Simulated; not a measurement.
# Ge2Os2Ti, PBE: a self-consistent calculation at fixed positions

Program: an electronic-structure code (development build), plane waves with its own PAW datasets. The cell is a known structure type with other elements put in, then strained and with its atoms displaced. It was generated, and needn't be a real material.

## Input

Lengths are in Å, energies in eV and positions fractional. Keys for the starting density, mixing and convergence are left out.

```yaml
crystal:
  lattice:
    - [0.012651, 4.038506, 0.047695]
    - [4.071445, 0.012651, -0.105931]
    - [2.166644, 1.96948, -4.943775]
  atoms:
    - { symbol: Ge, position: [0.384225, 0.345219, 0.228361] }
    - { symbol: Ge, position: [0.570488, 0.624479, 0.771416] }
    - { symbol: Os, position: [0.71695, 0.26385, 0.514349] }
    - { symbol: Os, position: [0.267863, 0.731573, 0.516748] }
    - { symbol: Ti, position: [0.998943, 0.999635, 0.995734] }
kpoints:
  mp_grid: { grid: [5, 5, 4], shift: [0.5, 0.5, 0.0] }
magnetization:
  spin_polarized: false
scf:
  occupations: { method: fermi_dirac }
  lower_state_search: "off"
hamiltonian:
  pseudopotentials: { kind: paw }
  xc: pbe
basis:
  ecutwfc: 420
```

## Result

- Free energy: -33856.7883 eV per cell, -6771.3577 eV per atom (its zero depends on the PAW datasets)
- Energy extrapolated to zero smearing: -33856.7221 eV per cell
- Valence electrons: 72
- k-points at the start of the run: 51
- Spin: not polarised

Electrons near each atom are the smooth valence density's integral over a sphere (radii in Å: Ge 1.40, Os 1.40, Ti 1.40). The spheres may overlap, only waves up to 11 Å⁻¹ are summed, and the values aren't ionic charges.

| Atom | Electrons |
|---|---|
| Ge 1 | 13.70 |
| Ge 2 | 14.14 |
| Os 3 | 15.10 |
| Os 4 | 15.30 |
| Ti 5 | 10.57 |

Long-wave Fourier components of the smooth valence density, as its integral over the cell times exp(-iG·r), in electrons:

| h k l | d, Å | Re | Im |
|---|---|---|---|
| 0 0 1 | 4.909 | -12.7 | 2.79 |
| 0 1 1 | 3.828 | -7.82 | -1.70 |
| 1 0 0 | 3.765 | -13.0 | -2.69 |
| 1 0 1 | 3.704 | -1.99 | -1.92 |
| 0 1 0 | 3.691 | -7.53 | -1.31 |
| 1 1 1 | 2.876 | 7.95 | 5.37 |
| 1 -1 0 | 2.855 | 8.24 | 0.33 |
| 0 1 2 | 2.616 | 12.4 | 1.33 |
| 1 0 -1 | 2.572 | 16.2 | 1.30 |
| 1 -1 -1 | 2.527 | 27.7 | 2.06 |
| 1 0 2 | 2.514 | 14.8 | 2.40 |
| 1 1 2 | 2.503 | 23.3 | -0.93 |
| 0 1 -1 | 2.488 | 19.2 | 1.11 |
| 1 1 0 | 2.460 | 22.1 | 1.34 |

This state isn't known to be the ground state.
